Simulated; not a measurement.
# ScSbF6, PBE: a self-consistent calculation at fixed positions

Program: an electronic-structure code (development build), plane waves with its own PAW datasets. The cell is a known structure type with other elements put in, then strained and with its atoms displaced. It was generated, and needn't be a real material.

## Input

Lengths are in Å, energies in eV and positions fractional. Keys for the starting density, mixing and convergence are left out.

```yaml
crystal:
  lattice:
    - [3.777388, 2.177886, 2.585071]
    - [-3.797474, 2.208656, 2.588401]
    - [0.016605, -4.307472, 2.521219]
  atoms:
    - { symbol: Sc, position: [0.497109, 0.502681, 0.50703] }
    - { symbol: Sb, position: [0.005373, 0.992381, 0.99169] }
    - { symbol: F, position: [0.199265, 0.285822, 0.916358] }
    - { symbol: F, position: [0.918209, 0.196697, 0.288577] }
    - { symbol: F, position: [0.286195, 0.917009, 0.197141] }
    - { symbol: F, position: [0.790242, 0.720171, 0.088887] }
    - { symbol: F, position: [0.079215, 0.802444, 0.721728] }
    - { symbol: F, position: [0.714281, 0.079194, 0.796972] }
kpoints:
  mp_grid: { grid: [4, 4, 4], shift: [0.5, 0.5, 0.5] }
magnetization:
  spin_polarized: false
scf:
  occupations: { method: fermi_dirac, width: 0.0383 }
  lower_state_search: "off"
hamiltonian:
  pseudopotentials: { kind: paw }
  xc: pbe
basis:
  ecutwfc: 420
```

## Result

- Free energy: -13466.6293 eV per cell, -1683.3287 eV per atom (its zero depends on the PAW datasets)
- Energy extrapolated to zero smearing: -13466.5868 eV per cell
- Valence electrons: 68
- k-points at the start of the run: 32
- Spin: not polarised

Electrons near each atom are the smooth valence density's integral over a sphere (radii in Å: Sc 1.40, Sb 1.40, F 0.96). The spheres may overlap, only waves up to 11 Å⁻¹ are summed, and the values aren't ionic charges.

| Atom | Electrons |
|---|---|
| Sc 1 | 9.21 |
| Sb 2 | 16.17 |
| F 3 | 6.82 |
| F 4 | 6.80 |
| F 5 | 6.84 |
| F 6 | 6.81 |
| F 7 | 6.93 |
| F 8 | 6.82 |

Long-wave Fourier components of the smooth valence density, as its integral over the cell times exp(-iG·r), in electrons:

| h k l | d, Å | Re | Im |
|---|---|---|---|
| 0 1 0 | 5.022 | 16.0 | 0.85 |
| 1 0 0 | 4.998 | 15.2 | -0.28 |
| 0 0 1 | 4.916 | 15.5 | 0.91 |
| 1 -1 0 | 3.787 | 17.9 | 0.12 |
| 0 1 -1 | 3.774 | 17.3 | 0.57 |
| 1 0 -1 | 3.748 | 16.8 | -1.04 |
| 1 1 0 | 3.340 | 16.4 | 0.09 |
| 1 0 1 | 3.304 | 16.4 | -0.16 |
| 0 1 1 | 3.300 | 16.8 | 0.98 |
| 1 1 -1 | 3.016 | 8.93 | -0.77 |
| 1 -1 1 | 3.009 | 8.85 | -0.35 |
| 1 -1 -1 | 2.992 | 8.45 | -1.50 |
| 1 1 1 | 2.564 | -22.2 | 0.70 |
| 0 2 0 | 2.511 | 1.49 | 0.97 |

This state isn't known to be the ground state.
